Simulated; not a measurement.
# Sn2Cu4, a composed functional: a self-consistent calculation at fixed positions

Program: an electronic-structure code (development build), plane waves with its own PAW datasets. The cell is a known structure type with other elements put in, then strained and with its atoms displaced. It was generated, and needn't be a real material.

## Input

Lengths are in Å, energies in eV and positions fractional. Keys for the starting density, mixing and convergence are left out.

```yaml
crystal:
  lattice:
    - [3.943535, 0.038454, -0.043966]
    - [0.038454, 3.895024, 0.024296]
    - [-0.068967, 0.038112, 6.216509]
  atoms:
    - { symbol: Sn, position: [0.99891, 0.471669, 0.689601], spin: 0.0 }
    - { symbol: Sn, position: [0.492348, 0.989827, 0.293966], spin: 0.0 }
    - { symbol: Cu, position: [0.985267, 0.025445, 0.000123], spin: 1.0 }
    - { symbol: Cu, position: [0.501585, 0.49158, 0.990656], spin: 1.0 }
    - { symbol: Cu, position: [0.99721, 0.490998, 0.292259], spin: 1.0 }
    - { symbol: Cu, position: [0.524413, 0.01546, 0.698857], spin: 1.0 }
kpoints:
  mp_grid: { grid: [3, 3, 2], shift: [0, 0, 0] }
magnetization:
  spin_polarized: true
scf:
  occupations: { method: cold, width: 0.045 }
hamiltonian:
  pseudopotentials: { kind: paw }
  xc: { preset: r2scan0, exx: 0.157 }
basis:
  ecutwfc: 500
```

## Result

The hybrid ran on the mesh above. Its free energy and density were then corrected to a 5×5×3 mesh, by adding the change that an r2SCAN run showed between the two meshes.

- Free energy: -38596.0599 eV per cell, -6432.6767 eV per atom (its zero depends on the PAW datasets)
- Valence electrons: 104
- k-points at the start of the run: 10
- Spin: collinear
- Total spin moment of the cell: about 0.0 μB

Electrons near each atom are the smooth valence density's integral over a sphere (radii in Å: Sn 1.40, Cu 1.40). The spheres may overlap, only waves up to 11 Å⁻¹ are summed, and the values aren't ionic charges. The spin moments are the program's own, from other spheres that don't overlap.

| Atom | Electrons | Spin moment, μB |
|---|---|---|
| Sn 1 | 12.39 | 0.02 |
| Sn 2 | 12.37 | 0.02 |
| Cu 3 | 18.67 | 0.01 |
| Cu 4 | 18.65 | 0.01 |
| Cu 5 | 18.68 | 0.02 |
| Cu 6 | 18.68 | 0.02 |

Long-wave Fourier components of the smooth valence density, as its integral over the cell times exp(-iG·r), in electrons:

| h k l | d, Å | Re | Im |
|---|---|---|---|
| 0 0 1 | 6.215 | 17.4 | 0.34 |
| 1 0 0 | 3.942 | 0.13 | 4.01 |
| 0 1 0 | 3.894 | -0.10 | -7.03 |
| 1 0 -1 | 3.363 | 2.30 | 14.1 |
| 0 1 1 | 3.319 | 2.50 | 9.48 |
| 1 0 1 | 3.296 | -2.57 | -12.4 |
| 0 1 -1 | 3.281 | -2.74 | -13.8 |
| 0 0 2 | 3.107 | -8.24 | -1.02 |
| 1 1 0 | 2.798 | -14.7 | -0.13 |
| 1 -1 0 | 2.743 | -15.3 | 5.36 |
| 1 1 -1 | 2.558 | 42.7 | -2.12 |
| 1 1 1 | 2.545 | 35.1 | 1.21 |
| 1 -1 -1 | 2.533 | 39.6 | 0.36 |
| 1 -1 1 | 2.487 | 36.9 | 2.97 |

This state isn't known to be the ground state.
